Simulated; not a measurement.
# CeB6, PBE: a self-consistent calculation at fixed positions

Program: an electronic-structure code (development build), plane waves with its own PAW datasets. The cell matches entry 2102953 of the Crystallography Open Database, at 0.974 times its volume per atom.

## Input

Lengths are in Å, energies in eV and positions fractional. Keys for the starting density, mixing and convergence are left out.

```yaml
crystal:
  lattice:
    - [4.10978214, 0.0, 0.0]
    - [0.0, 4.10978214, 0.0]
    - [0.0, 0.0, 4.10978214]
  atoms:
    - { symbol: Ce, position: [0.5, 0.5, 0.5], spin: 1.0 }
    - { symbol: B, position: [0.0, 0.0, 0.3009] }
    - { symbol: B, position: [0.0, 0.0, 0.6991] }
    - { symbol: B, position: [0.3009, 0.0, 0.0] }
    - { symbol: B, position: [0.6991, 0.0, 0.0] }
    - { symbol: B, position: [0.0, 0.3009, 0.0] }
    - { symbol: B, position: [0.0, 0.6991, 0.0] }
kpoints:
  mp_grid: { grid: [5, 5, 5], shift: [0.5, 0.5, 0.5] }
magnetization:
  spin_polarized: true
scf:
  occupations: { method: fermi_dirac, width: 0.0382 }
hamiltonian:
  pseudopotentials: { kind: paw }
  xc: pbe
basis:
  ecutwfc: 420
```

## Result

- Free energy: -7514.6849 eV per cell, -1073.5264 eV per atom (its zero depends on the PAW datasets)
- Energy extrapolated to zero smearing: -7514.6724 eV per cell
- Valence electrons: 30
- k-points at the start of the run: 10
- Spin: collinear
- Total spin moment of the cell: about 0.5 μB

Electrons near each atom are the smooth valence density's integral over a sphere (radii in Å: Ce 1.40, B 1.15). The spheres may overlap, only waves up to 11 Å⁻¹ are summed, and the values aren't ionic charges. The spin moments are the program's own, from other spheres that don't overlap.

| Atom | Electrons | Spin moment, μB |
|---|---|---|
| Ce 1 | 9.29 | 0.42 |
| B 2 | 3.65 | 0.00 |
| B 3 | 3.65 | 0.00 |
| B 4 | 3.65 | 0.00 |
| B 5 | 3.65 | 0.00 |
| B 6 | 3.65 | 0.00 |
| B 7 | 3.65 | 0.00 |

Long-wave Fourier components of the smooth valence density, as its integral over the cell times exp(-iG·r), in electrons:

| h k l | d, Å | Re | Im |
|---|---|---|---|
| 0 0 1 | 4.110 | -0.09 | 0.00 |
| 0 1 0 | 4.110 | -0.09 | 0.00 |
| 1 0 0 | 4.110 | -0.09 | 0.00 |
| 0 1 1 | 2.906 | 5.28 | 0.00 |
| 0 1 -1 | 2.906 | 5.28 | 0.00 |
| 1 0 1 | 2.906 | 5.28 | 0.00 |
| 1 0 -1 | 2.906 | 5.28 | 0.00 |
| 1 1 0 | 2.906 | 5.28 | 0.00 |
| 1 -1 0 | 2.906 | 5.28 | 0.00 |
| 1 1 1 | 2.373 | -4.59 | 0.00 |
| 1 1 -1 | 2.373 | -4.59 | 0.00 |
| 1 -1 1 | 2.373 | -4.59 | 0.00 |
| 1 -1 -1 | 2.373 | -4.59 | 0.00 |
| 0 0 2 | 2.055 | 3.22 | 0.00 |

This state isn't known to be the ground state. An open f shell has many self-consistent states, and a run often ends in a higher one.
